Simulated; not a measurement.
# Lu2Cl2, PBE: a self-consistent calculation at fixed positions

Program: an electronic-structure code (development build), plane waves with its own PAW datasets. The cell is a known structure type with other elements put in, then strained and with its atoms displaced. It was generated, and needn't be a real material.

## Input

Lengths are in Å, energies in eV and positions fractional. Keys for the starting density, mixing and convergence are left out.

```yaml
crystal:
  lattice:
    - [3.424129, 0.000392, 0.000956]
    - [-1.711725, 2.966682, -0.000268]
    - [-1.709398, 0.98941, 9.148386]
  atoms:
    - { symbol: Lu, position: [0.195188, 0.736279, 0.640286] }
    - { symbol: Lu, position: [0.775454, 0.193599, 0.372469] }
    - { symbol: Cl, position: [0.416912, 0.65544, 0.170856] }
    - { symbol: Cl, position: [0.685161, 0.421019, 0.821205] }
kpoints:
  mp_grid: { grid: [6, 6, 2], shift: [0.0, 0.0, 0.0] }
magnetization:
  spin_polarized: false
scf:
  occupations: { method: fermi_dirac }
  lower_state_search: "off"
hamiltonian:
  pseudopotentials: { kind: paw }
  xc: pbe
basis:
  ecutwfc: 420
```

## Result

- Free energy: -31628.7083 eV per cell, -7907.1771 eV per atom (its zero depends on the PAW datasets)
- Energy extrapolated to zero smearing: -31628.6466 eV per cell
- Valence electrons: 64
- k-points at the start of the run: 40
- Spin: not polarised

Electrons near each atom are the smooth valence density's integral over a sphere (radii in Å: Lu 1.40, Cl 1.28). The spheres may overlap, only waves up to 11 Å⁻¹ are summed, and the values aren't ionic charges.

| Atom | Electrons |
|---|---|
| Lu 1 | 23.12 |
| Lu 2 | 22.99 |
| Cl 3 | 6.27 |
| Cl 4 | 6.36 |

Long-wave Fourier components of the smooth valence density, as its integral over the cell times exp(-iG·r), in electrons:

| h k l | d, Å | Re | Im |
|---|---|---|---|
| 0 0 1 | 9.149 | -25.7 | 1.40 |
| 0 0 2 | 4.574 | -10.5 | -0.01 |
| 0 0 3 | 3.050 | 20.9 | -3.92 |
| 0 1 0 | 2.950 | -0.51 | 2.22 |
| 1 0 0 | 2.949 | 4.14 | 2.23 |
| 1 -1 -1 | 2.948 | 5.27 | -0.35 |
| 0 1 1 | 2.900 | -25.7 | -5.40 |
| 1 -1 0 | 2.899 | -30.9 | 3.97 |
| 1 0 -1 | 2.899 | -27.3 | -4.79 |
| 1 0 1 | 2.723 | 12.4 | 2.70 |
| 0 1 -1 | 2.723 | 14.9 | 6.93 |
| 1 -1 -2 | 2.722 | 10.7 | -0.12 |
| 0 1 2 | 2.610 | 35.6 | 3.17 |
| 1 -1 1 | 2.610 | 32.8 | -5.01 |

This state isn't known to be the ground state.
